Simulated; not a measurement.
# Mg3Ge2, r2SCAN: a self-consistent calculation at fixed positions

Program: an electronic-structure code (development build), plane waves with its own PAW datasets. The cell is a known structure type with other elements put in, then strained and with its atoms displaced. It was generated, and needn't be a real material.

## Input

Lengths are in Å, energies in eV and positions fractional. Keys for the starting density, mixing and convergence are left out.

```yaml
crystal:
  lattice:
    - [2.01031, 3.562207, -0.052107]
    - [-2.152219, 3.644138, -0.058182]
    - [0.009602, -0.100658, 6.791127]
  atoms:
    - { symbol: Mg, position: [0.969567, 0.009517, 0.979385] }
    - { symbol: Ge, position: [0.274841, 0.370134, 0.235267] }
    - { symbol: Ge, position: [0.617864, 0.655493, 0.78161] }
    - { symbol: Mg, position: [0.364709, 0.29342, 0.618447] }
    - { symbol: Mg, position: [0.629282, 0.696321, 0.347633] }
kpoints:
  mp_grid: { grid: [5, 5, 3], shift: [0.0, 0.5, 0.5] }
magnetization:
  spin_polarized: false
scf:
  occupations: { method: fermi_dirac }
  lower_state_search: "off"
hamiltonian:
  pseudopotentials: { kind: paw }
  xc: r2scan
basis:
  ecutwfc: 500
```

## Result

- Free energy: -14384.7396 eV per cell, -2876.9479 eV per atom (its zero depends on the PAW datasets)
- Energy extrapolated to zero smearing: -14384.6878 eV per cell
- Valence electrons: 58
- k-points at the start of the run: 38
- Spin: not polarised

Electrons near each atom are the smooth valence density's integral over a sphere (radii in Å: Mg 1.40, Ge 1.40). The spheres may overlap, only waves up to 11 Å⁻¹ are summed, and the values aren't ionic charges.

| Atom | Electrons |
|---|---|
| Mg 1 | 8.84 |
| Ge 2 | 13.09 |
| Ge 3 | 13.03 |
| Mg 4 | 9.11 |
| Mg 5 | 9.17 |

Long-wave Fourier components of the smooth valence density, as its integral over the cell times exp(-iG·r), in electrons:

| h k l | d, Å | Re | Im |
|---|---|---|---|
| 0 0 1 | 6.789 | 0.81 | -0.31 |
| 0 1 0 | 3.665 | -10.4 | 0.47 |
| 1 1 0 | 3.600 | -8.23 | -1.52 |
| 1 0 0 | 3.542 | -12.3 | -2.11 |
| 0 0 2 | 3.394 | -14.6 | 3.66 |
| 0 1 -1 | 3.248 | 13.5 | -1.22 |
| 1 1 -1 | 3.221 | 2.95 | -6.78 |
| 0 1 1 | 3.202 | 3.18 | 4.69 |
| 1 0 -1 | 3.157 | 20.5 | 6.72 |
| 1 1 1 | 3.142 | 19.1 | 4.60 |
| 1 0 1 | 3.124 | 3.16 | -1.19 |
| 0 1 -2 | 2.512 | 32.9 | -3.98 |
| 1 1 -2 | 2.507 | -1.93 | 1.51 |
| 0 1 2 | 2.470 | 1.27 | -2.75 |

This state isn't known to be the ground state.
